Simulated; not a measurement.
# Au3PdS8Cu4, PBE: a self-consistent calculation at fixed positions

Program: an electronic-structure code (development build), plane waves with its own PAW datasets. The cell is a crystal's, with a point defect. It was generated, and needn't be a real material.

## Input

Lengths are in Å, energies in eV and positions fractional. Keys for the starting density, mixing and convergence are left out.

```yaml
crystal:
  lattice:
    - [-2.601078, 2.905617, 5.562584]
    - [5.229545, -0.078492, 0.052888]
    - [2.444094, 7.661868, -5.114026]
  atoms:
    - { symbol: Au, position: [0.233612, 0.51932, 0.237483] }
    - { symbol: Au, position: [0.704594, 0.44406, 0.747077] }
    - { symbol: Pd, position: [0.356869, 0.783582, 0.884328] }
    - { symbol: Au, position: [0.867141, 0.7386, 0.390197] }
    - { symbol: S, position: [0.290446, 0.301348, 0.048919] }
    - { symbol: S, position: [0.839273, 0.249653, 0.540181] }
    - { symbol: S, position: [0.204167, 0.134177, 0.46304] }
    - { symbol: S, position: [0.742616, 0.098896, 0.977722] }
    - { symbol: S, position: [0.099071, 0.95527, 0.782011] }
    - { symbol: S, position: [0.574498, 0.950583, 0.315577] }
    - { symbol: S, position: [0.419345, 0.625583, 0.676373] }
    - { symbol: S, position: [0.901772, 0.594348, 0.180645] }
    - { symbol: Cu, position: [0.012591, 0.975993, 0.022269] }
    - { symbol: Cu, position: [0.519326, 0.002122, 0.486916] }
    - { symbol: Cu, position: [0.119608, 0.30415, 0.614997] }
    - { symbol: Cu, position: [0.637385, 0.228531, 0.145832] }
kpoints:
  mp_grid: { grid: [3, 4, 2], shift: [0.5, 0.5, 0.5] }
magnetization:
  spin_polarized: false
scf:
  occupations: { method: fermi_dirac }
  lower_state_search: "off"
hamiltonian:
  pseudopotentials: { kind: paw }
  xc: pbe
basis:
  ecutwfc: 420
```

## Result

- Free energy: -80133.0465 eV per cell, -5008.3154 eV per atom (its zero depends on the PAW datasets)
- Energy extrapolated to zero smearing: -80132.8571 eV per cell
- Valence electrons: 199
- k-points at the start of the run: 12
- Spin: not polarised

Electrons near each atom are the smooth valence density's integral over a sphere (radii in Å: Au 1.40, Pd 1.40, S 1.32, Cu 1.40). The spheres may overlap, only waves up to 11 Å⁻¹ are summed, and the values aren't ionic charges.

| Atom | Electrons |
|---|---|
| Au 1 | 17.81 |
| Au 2 | 17.72 |
| Pd 3 | 17.22 |
| Au 4 | 17.84 |
| S 5 | 5.46 |
| S 6 | 5.95 |
| S 7 | 5.37 |
| S 8 | 5.45 |
| S 9 | 5.45 |
| S 10 | 6.25 |
| S 11 | 5.43 |
| S 12 | 5.65 |
| Cu 13 | 19.24 |
| Cu 14 | 19.45 |
| Cu 15 | 19.85 |
| Cu 16 | 19.43 |

Long-wave Fourier components of the smooth valence density, as its integral over the cell times exp(-iG·r), in electrons:

| h k l | d, Å | Re | Im |
|---|---|---|---|
| 0 0 1 | 9.194 | -3.90 | -6.98 |
| 1 0 0 | 6.240 | 1.62 | 0.80 |
| 1 0 -1 | 5.462 | -4.05 | -2.64 |
| 1 0 1 | 4.909 | 10.7 | -6.50 |
| 0 1 0 | 4.755 | 8.94 | -9.89 |
| 1 -1 -1 | 4.676 | 4.15 | -15.7 |
| 1 -1 0 | 4.651 | -13.7 | 3.22 |
| 0 0 2 | 4.597 | 7.52 | -11.2 |
| 0 1 1 | 4.577 | 9.65 | -0.66 |
| 0 1 -1 | 3.941 | 2.38 | 8.49 |
| 1 0 -2 | 3.921 | 9.57 | 6.75 |
| 1 -1 -2 | 3.809 | -1.85 | 8.67 |
| 1 -1 1 | 3.770 | 0.98 | -4.18 |
| 0 1 2 | 3.654 | 2.50 | 13.2 |

This state isn't known to be the ground state.
